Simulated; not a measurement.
# As8Zn8, PBE: a self-consistent calculation at fixed positions

Program: an electronic-structure code (development build), plane waves with its own PAW datasets. The cell matches entry 4340532 of the Crystallography Open Database, at 1.038 times its volume per atom.

## Input

Lengths are in Å, energies in eV and positions fractional. Keys for the starting density, mixing and convergence are left out.

```yaml
crystal:
  lattice:
    - [5.743831, 0.0, 0.0]
    - [0.0, 7.366109, 0.0]
    - [0.0, 0.0, 7.651422]
  atoms:
    - { symbol: As, position: [0.1382, 0.07269, 0.10084] }
    - { symbol: As, position: [0.3618, 0.92731, 0.60084] }
    - { symbol: As, position: [0.6382, 0.42731, 0.89916] }
    - { symbol: As, position: [0.8618, 0.57269, 0.39916] }
    - { symbol: As, position: [0.8618, 0.92731, 0.89916] }
    - { symbol: As, position: [0.6382, 0.07269, 0.39916] }
    - { symbol: As, position: [0.3618, 0.57269, 0.10084] }
    - { symbol: As, position: [0.1382, 0.42731, 0.60084] }
    - { symbol: Zn, position: [0.54145, 0.62021, 0.63546] }
    - { symbol: Zn, position: [0.95855, 0.37979, 0.13546] }
    - { symbol: Zn, position: [0.04145, 0.87979, 0.36454] }
    - { symbol: Zn, position: [0.45855, 0.12021, 0.86454] }
    - { symbol: Zn, position: [0.45855, 0.37979, 0.36454] }
    - { symbol: Zn, position: [0.04145, 0.62021, 0.86454] }
    - { symbol: Zn, position: [0.95855, 0.12021, 0.63546] }
    - { symbol: Zn, position: [0.54145, 0.87979, 0.13546] }
kpoints:
  mp_grid: { grid: [3, 3, 3], shift: [0.5, 0.5, 0.5] }
magnetization:
  spin_polarized: false
scf:
  occupations: { method: fermi_dirac }
  lower_state_search: "off"
hamiltonian:
  pseudopotentials: { kind: paw }
  xc: pbe
basis:
  ecutwfc: 420
```

## Result

- Free energy: -65403.4898 eV per cell, -4087.7181 eV per atom (its zero depends on the PAW datasets)
- Energy extrapolated to zero smearing: -65403.4863 eV per cell
- Valence electrons: 216
- k-points at the start of the run: 8
- Spin: not polarised

Electrons near each atom are the smooth valence density's integral over a sphere (radii in Å: As 1.40, Zn 1.40). The spheres may overlap, only waves up to 11 Å⁻¹ are summed, and the values aren't ionic charges.

| Atom | Electrons |
|---|---|
| As 1 | 14.14 |
| As 2 | 14.14 |
| As 3 | 14.14 |
| As 4 | 14.14 |
| As 5 | 14.14 |
| As 6 | 14.14 |
| As 7 | 14.14 |
| As 8 | 14.14 |
| Zn 9 | 11.24 |
| Zn 10 | 11.24 |
| Zn 11 | 11.24 |
| Zn 12 | 11.24 |
| Zn 13 | 11.24 |
| Zn 14 | 11.24 |
| Zn 15 | 11.24 |
| Zn 16 | 11.24 |

Long-wave Fourier components of the smooth valence density, as its integral over the cell times exp(-iG·r), in electrons:

| h k l | d, Å | Re | Im |
|---|---|---|---|
| 1 1 1 | 3.898 | 8.11 | 0.00 |
| 1 1 -1 | 3.898 | 8.11 | 0.00 |
| 1 -1 1 | 3.898 | 8.11 | 0.00 |
| 1 -1 -1 | 3.898 | 8.11 | 0.00 |
| 0 0 2 | 3.826 | 17.7 | 0.00 |
| 0 2 0 | 3.683 | 59.8 | 0.00 |
| 0 2 1 | 3.319 | 13.1 | 0.00 |
| 0 2 -1 | 3.319 | -13.1 | 0.00 |
| 1 0 2 | 3.184 | -43.2 | 0.00 |
| 1 0 -2 | 3.184 | 43.2 | 0.00 |
| 1 1 2 | 2.923 | -65.1 | 0.00 |
| 1 1 -2 | 2.923 | 65.1 | 0.00 |
| 1 -1 2 | 2.923 | 65.1 | 0.00 |
| 1 -1 -2 | 2.923 | -65.1 | 0.00 |

This state isn't known to be the ground state.
